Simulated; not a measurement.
# Bi4Nd2Au2, PBE: a self-consistent calculation at fixed positions

Program: an electronic-structure code (development build), plane waves with its own PAW datasets. The cell matches entry 1561800 of the Crystallography Open Database, at 1.023 times its volume per atom.

## Input

Lengths are in Å, energies in eV and positions fractional. Keys for the starting density, mixing and convergence are left out.

```yaml
crystal:
  lattice:
    - [4.63671933, 0.0, 0.0]
    - [0.0, 4.63671933, 0.0]
    - [0.0, 0.0, 9.93338023]
  atoms:
    - { symbol: Bi, position: [0.25, 0.25, 0.8174] }
    - { symbol: Bi, position: [0.75, 0.75, 0.1826] }
    - { symbol: Nd, position: [0.75, 0.75, 0.7617], spin: 3.0 }
    - { symbol: Nd, position: [0.25, 0.25, 0.2383], spin: -3.0 }
    - { symbol: Bi, position: [0.75, 0.25, 0.5] }
    - { symbol: Bi, position: [0.25, 0.75, 0.5] }
    - { symbol: Au, position: [0.75, 0.25, 0.0] }
    - { symbol: Au, position: [0.25, 0.75, 0.0] }
kpoints:
  mp_grid: { grid: [4, 4, 2], shift: [0.0, 0.0, 0.0] }
magnetization:
  spin_polarized: true
scf:
  occupations: { method: fermi_dirac }
hamiltonian:
  pseudopotentials: { kind: paw }
  xc: pbe
basis:
  ecutwfc: 420
```

## Result

- Free energy: -90551.5266 eV per cell, -11318.9408 eV per atom (its zero depends on the PAW datasets)
- Energy extrapolated to zero smearing: -90551.3571 eV per cell
- Valence electrons: 126
- k-points at the start of the run: 20 (the crystal's symmetry wasn't imposed)
- Spin: collinear
- Total spin moment of the cell: about 0.0 μB

Electrons near each atom are the smooth valence density's integral over a sphere (radii in Å: Bi 1.40, Nd 1.40, Au 1.40). The spheres may overlap, only waves up to 11 Å⁻¹ are summed, and the values aren't ionic charges. The spin moments are the program's own, from other spheres that don't overlap.

| Atom | Electrons | Spin moment, μB |
|---|---|---|
| Bi 1 | 12.92 | -0.02 |
| Bi 2 | 12.92 | 0.02 |
| Nd 3 | 11.56 | 3.39 |
| Nd 4 | 11.56 | -3.39 |
| Bi 5 | 12.86 | 0.00 |
| Bi 6 | 12.86 | 0.00 |
| Au 7 | 17.86 | 0.00 |
| Au 8 | 17.86 | 0.00 |

Long-wave Fourier components of the smooth valence density, as its integral over the cell times exp(-iG·r), in electrons:

| h k l | d, Å | Re | Im |
|---|---|---|---|
| 0 0 1 | 9.933 | 21.6 | 0.00 |
| 0 0 2 | 4.967 | 19.1 | 0.00 |
| 0 1 1 | 4.202 | 0.95 | 0.00 |
| 0 1 -1 | 4.202 | -0.95 | 0.00 |
| 1 0 1 | 4.202 | 0.95 | 0.00 |
| 1 0 -1 | 4.202 | -0.95 | 0.00 |
| 0 1 2 | 3.389 | 11.1 | 0.00 |
| 0 1 -2 | 3.389 | -11.1 | 0.00 |
| 1 0 2 | 3.389 | 11.1 | 0.00 |
| 1 0 -2 | 3.389 | -11.1 | 0.00 |
| 0 0 3 | 3.311 | -11.9 | 0.00 |
| 1 1 0 | 3.279 | 10.8 | 0.00 |
| 1 -1 0 | 3.279 | -10.8 | 0.00 |
| 1 1 1 | 3.113 | 0.05 | 0.00 |

This state isn't known to be the ground state. An open f shell has many self-consistent states, and a run often ends in a higher one.
